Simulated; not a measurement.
# CaB, PBE: a self-consistent calculation at fixed positions

Program: an electronic-structure code (development build), plane waves with its own PAW datasets. The system is an isolated atom, molecule or cluster in a periodic box.

## Input

Lengths are in Å, energies in eV and positions fractional. Keys for the starting density, mixing and convergence are left out.

```yaml
crystal:
  lattice:
    - [12.397182, 0.0, 0.0]
    - [0.0, 12.397182, 0.0]
    - [0.0, 0.0, 12.397182]
  atoms:
    - { symbol: Ca, position: [0.5, 0.5, 0.330822549], spin: 0.5 }
    - { symbol: B, position: [0.5, 0.5, 0.669177451], spin: 0.5 }
kpoints:
  mp_grid: { grid: [1, 1, 1], shift: [0.0, 0.0, 0.0] }
magnetization:
  spin_polarized: true
scf:
  occupations: { method: gaussian, width: 0.017 }
hamiltonian:
  pseudopotentials: { kind: paw }
  xc: pbe
basis:
  ecutwfc: 420
```

## Result

- Free energy: -1964.9178 eV per cell, -982.4589 eV per atom (its zero depends on the PAW datasets)
- Energy extrapolated to zero smearing: -1964.9178 eV per cell
- Valence electrons: 13
- k-points at the start of the run: 1 (the crystal's symmetry wasn't imposed)
- Spin: collinear
- Total spin moment of the cell: about 1.0 μB

Electrons near each atom are the smooth valence density's integral over a sphere (radii in Å: Ca 1.40, B 1.15). The spheres may overlap, only waves up to 11 Å⁻¹ are summed, and the values aren't ionic charges. The spin moments are the program's own, from other spheres that don't overlap.

| Atom | Electrons | Spin moment, μB |
|---|---|---|
| Ca 1 | 8.19 | -0.04 |
| B 2 | 1.92 | 0.93 |

Long-wave Fourier components of the smooth valence density, as its integral over the cell times exp(-iG·r), in electrons:

| h k l | d, Å | Re | Im |
|---|---|---|---|
| 0 0 1 | 12.397 | -6.01 | -5.52 |
| 0 1 0 | 12.397 | -12.3 | 0.00 |
| 1 0 0 | 12.397 | -12.3 | 0.00 |
| 0 1 1 | 8.766 | 5.70 | 5.30 |
| 0 1 -1 | 8.766 | 5.70 | -5.30 |
| 1 0 1 | 8.766 | 5.70 | 5.30 |
| 1 0 -1 | 8.766 | 5.70 | -5.30 |
| 1 1 0 | 8.766 | 11.7 | 0.00 |
| 1 -1 0 | 8.766 | 11.6 | 0.00 |
| 1 1 1 | 7.157 | -5.45 | -5.05 |
| 1 1 -1 | 7.157 | -5.45 | 5.05 |
| 1 -1 1 | 7.157 | -5.38 | -5.18 |
| 1 -1 -1 | 7.157 | -5.38 | 5.18 |
| 0 0 2 | 6.199 | -5.51 | 4.73 |

This state isn't known to be the ground state.
